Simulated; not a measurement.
# Na2Fe2F6, BLYP: a self-consistent calculation at fixed positions

Program: an electronic-structure code (development build), plane waves with its own PAW datasets. The cell matches entry 4341415 of the Crystallography Open Database, at 1.023 times its volume per atom.

## Input

Lengths are in Å, energies in eV and positions fractional. Keys for the starting density, mixing and convergence are left out.

```yaml
crystal:
  lattice:
    - [3.161918, 0.0, 0.0]
    - [1.580959, -5.143681, 0.0]
    - [0.0, 0.0, -7.516223]
  atoms:
    - { symbol: Na, position: [0.7457, 0.5086, 0.75] }
    - { symbol: Na, position: [0.2543, 0.4914, 0.25] }
    - { symbol: Fe, position: [0.0, 0.0, 0.0] }
    - { symbol: Fe, position: [0.0, 0.0, 0.5] }
    - { symbol: F, position: [0.0842, 0.8316, 0.75] }
    - { symbol: F, position: [0.9158, 0.1684, 0.25] }
    - { symbol: F, position: [0.6278, 0.7444, 0.0563] }
    - { symbol: F, position: [0.3722, 0.2556, 0.5563] }
    - { symbol: F, position: [0.3722, 0.2556, 0.9437] }
    - { symbol: F, position: [0.6278, 0.7444, 0.4437] }
kpoints:
  mp_grid: { grid: [6, 4, 3], shift: [0.5, 0.5, 0.0] }
magnetization:
  spin_polarized: false
scf:
  occupations: { method: fermi_dirac }
  lower_state_search: "off"
hamiltonian:
  pseudopotentials: { kind: paw }
  xc: blyp
basis:
  ecutwfc: 420
```

## Result

- Free energy: -16824.5256 eV per cell, -1682.4526 eV per atom (its zero depends on the PAW datasets)
- Energy extrapolated to zero smearing: -16824.5006 eV per cell
- Valence electrons: 92
- k-points at the start of the run: 24
- Spin: not polarised

Electrons near each atom are the smooth valence density's integral over a sphere (radii in Å: Na 1.40, Fe 1.40, F 0.96). The spheres may overlap, only waves up to 11 Å⁻¹ are summed, and the values aren't ionic charges.

| Atom | Electrons |
|---|---|
| Na 1 | 8.30 |
| Na 2 | 8.30 |
| Fe 3 | 15.47 |
| Fe 4 | 15.47 |
| F 5 | 6.71 |
| F 6 | 6.71 |
| F 7 | 6.68 |
| F 8 | 6.68 |
| F 9 | 6.68 |
| F 10 | 6.68 |

Long-wave Fourier components of the smooth valence density, as its integral over the cell times exp(-iG·r), in electrons:

| h k l | d, Å | Re | Im |
|---|---|---|---|
| 0 1 0 | 5.144 | 17.6 | 0.00 |
| 0 1 1 | 4.245 | -3.07 | 0.00 |
| 0 1 -1 | 4.245 | 3.07 | 0.00 |
| 0 0 2 | 3.758 | 16.9 | 0.00 |
| 0 1 2 | 3.034 | 30.1 | 0.00 |
| 0 1 -2 | 3.034 | 30.1 | 0.00 |
| 1 0 0 | 3.022 | 16.6 | 0.00 |
| 1 1 0 | 3.022 | 16.6 | 0.00 |
| 1 0 1 | 2.804 | -2.34 | 0.00 |
| 1 0 -1 | 2.804 | 2.34 | 0.00 |
| 1 1 1 | 2.804 | 2.34 | 0.00 |
| 1 1 -1 | 2.804 | -2.34 | 0.00 |
| 0 2 0 | 2.572 | 7.97 | 0.00 |
| 0 2 1 | 2.433 | -7.28 | 0.00 |

This state isn't known to be the ground state.
